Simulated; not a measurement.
# Pd4Ge4Lu2, r2SCAN: a self-consistent calculation at fixed positions

Program: an electronic-structure code (development build), plane waves with its own PAW datasets. The cell is disordered. It was generated, and needn't be a real material.

## Input

Lengths are in Å, energies in eV and positions fractional. Keys for the starting density, mixing and convergence are left out.

```yaml
crystal:
  lattice:
    - [5.964817, -0.04611, -0.488528]
    - [-0.377514, 5.184313, 1.121177]
    - [-0.851495, 1.042332, 6.123241]
  atoms:
    - { symbol: Pd, position: [0.403617, 0.306662, 0.31676] }
    - { symbol: Pd, position: [0.534156, 0.73187, 0.782677] }
    - { symbol: Pd, position: [0.103533, 0.347828, 0.546749] }
    - { symbol: Pd, position: [0.640444, 0.759329, 0.205899] }
    - { symbol: Ge, position: [0.851431, 0.94441, 0.576346] }
    - { symbol: Ge, position: [0.127047, 0.609933, 0.804429] }
    - { symbol: Ge, position: [0.660059, 0.212599, 0.707975] }
    - { symbol: Ge, position: [0.387914, 0.255608, 0.915719] }
    - { symbol: Lu, position: [0.121815, 0.829379, 0.138733] }
    - { symbol: Lu, position: [0.834452, 0.306565, 0.120308] }
kpoints:
  mp_grid: { grid: [3, 4, 3], shift: [0.5, 0.0, 0.5] }
magnetization:
  spin_polarized: false
scf:
  occupations: { method: gaussian, width: 0.0844 }
  lower_state_search: "off"
hamiltonian:
  pseudopotentials: { kind: paw }
  xc: r2scan
basis:
  ecutwfc: 500
```

## Result

- Free energy: -74643.1709 eV per cell, -7464.3171 eV per atom (its zero depends on the PAW datasets)
- Energy extrapolated to zero smearing: -74643.1627 eV per cell
- Valence electrons: 178
- k-points at the start of the run: 19
- Spin: not polarised

Electrons near each atom are the smooth valence density's integral over a sphere (radii in Å: Pd 1.40, Ge 1.40, Lu 1.40). The spheres may overlap, only waves up to 11 Å⁻¹ are summed, and the values aren't ionic charges.

| Atom | Electrons |
|---|---|
| Pd 1 | 17.43 |
| Pd 2 | 17.56 |
| Pd 3 | 17.53 |
| Pd 4 | 17.31 |
| Ge 5 | 13.32 |
| Ge 6 | 13.37 |
| Ge 7 | 13.27 |
| Ge 8 | 13.48 |
| Lu 9 | 22.90 |
| Lu 10 | 23.06 |

Long-wave Fourier components of the smooth valence density, as its integral over the cell times exp(-iG·r), in electrons:

| h k l | d, Å | Re | Im |
|---|---|---|---|
| 1 0 0 | 5.843 | 0.98 | 4.34 |
| 0 0 1 | 5.693 | 16.8 | -6.00 |
| 0 1 0 | 4.923 | -7.86 | -9.56 |
| 0 1 1 | 4.668 | -3.33 | 9.93 |
| 1 0 -1 | 4.546 | -6.08 | 8.18 |
| 1 -1 -1 | 4.004 | 1.89 | -14.8 |
| 1 -1 0 | 3.793 | -2.82 | 8.30 |
| 1 1 0 | 3.737 | 4.80 | 16.0 |
| 1 0 1 | 3.729 | -1.85 | -9.12 |
| 1 1 1 | 3.371 | 5.83 | -21.9 |
| 0 1 -1 | 3.189 | -2.11 | 14.2 |
| 0 1 2 | 2.985 | 10.6 | -40.0 |
| 1 1 -1 | 2.925 | 30.2 | -3.46 |
| 1 -1 -2 | 2.924 | 0.11 | -20.7 |

This state isn't known to be the ground state.
